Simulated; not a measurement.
# O7In2Ge2, revPBE: a self-consistent calculation at fixed positions

Program: an electronic-structure code (development build), plane waves with its own PAW datasets. The cell is strained, with displaced atoms. It was generated, and needn't be a real material.

## Input

Lengths are in Å, energies in eV and positions fractional. Keys for the starting density, mixing and convergence are left out.

```yaml
crystal:
  lattice:
    - [-3.38702, -0.004132, 4.474631]
    - [1.048504, -4.829026, 0.003906]
    - [3.265419, -0.028806, 4.382733]
  atoms:
    - { symbol: O, position: [0.988425, 0.995697, 0.000894] }
    - { symbol: O, position: [0.580619, 0.746175, 0.422076] }
    - { symbol: O, position: [0.422535, 0.225371, 0.598192] }
    - { symbol: O, position: [0.932246, 0.300427, 0.390181] }
    - { symbol: O, position: [0.417291, 0.719368, 0.926501] }
    - { symbol: O, position: [0.079237, 0.697646, 0.60049] }
    - { symbol: O, position: [0.574447, 0.260553, 0.115518] }
    - { symbol: In, position: [0.316103, 0.498974, 0.303489] }
    - { symbol: In, position: [0.695693, 0.489634, 0.676664] }
    - { symbol: Ge, position: [0.780141, 0.109128, 0.22064] }
    - { symbol: Ge, position: [0.234128, 0.913573, 0.76104] }
kpoints:
  mp_grid: { grid: [4, 4, 4], shift: [0.0, 0.5, 0.5] }
magnetization:
  spin_polarized: false
scf:
  occupations: { method: fermi_dirac }
  lower_state_search: "off"
hamiltonian:
  pseudopotentials: { kind: paw }
  xc: revpbe
basis:
  ecutwfc: 420
```

## Result

- Free energy: -23785.2973 eV per cell, -2162.2998 eV per atom (its zero depends on the PAW datasets)
- Energy extrapolated to zero smearing: -23785.2973 eV per cell
- Valence electrons: 96
- k-points at the start of the run: 32
- Spin: not polarised

Electrons near each atom are the smooth valence density's integral over a sphere (radii in Å: O 0.95, In 1.40, Ge 1.40). The spheres may overlap, only waves up to 11 Å⁻¹ are summed, and the values aren't ionic charges.

| Atom | Electrons |
|---|---|
| O 1 | 5.96 |
| O 2 | 5.75 |
| O 3 | 5.84 |
| O 4 | 5.82 |
| O 5 | 5.73 |
| O 6 | 5.76 |
| O 7 | 5.87 |
| In 8 | 11.67 |
| In 9 | 11.62 |
| Ge 10 | 15.42 |
| Ge 11 | 14.82 |

Long-wave Fourier components of the smooth valence density, as its integral over the cell times exp(-iG·r), in electrons:

| h k l | d, Å | Re | Im |
|---|---|---|---|
| 1 0 0 | 5.309 | -8.42 | 0.02 |
| 0 0 1 | 5.167 | -8.51 | -1.24 |
| 0 1 0 | 4.825 | 0.09 | -1.88 |
| 1 0 1 | 4.427 | 15.1 | 0.06 |
| 1 -1 0 | 3.922 | -5.02 | -0.42 |
| 0 1 1 | 3.884 | -2.77 | 1.43 |
| 1 1 0 | 3.300 | 26.5 | -1.03 |
| 1 1 1 | 3.275 | 33.9 | -0.19 |
| 0 1 -1 | 3.252 | 30.4 | -1.91 |
| 1 -1 1 | 3.250 | 35.5 | 2.45 |
| 1 0 -1 | 3.247 | -12.3 | 0.12 |
| 1 -1 -1 | 3.012 | -32.5 | 3.18 |
| 2 0 1 | 2.716 | 12.1 | 0.95 |
| 1 0 2 | 2.659 | 10.9 | 2.19 |

This state isn't known to be the ground state.
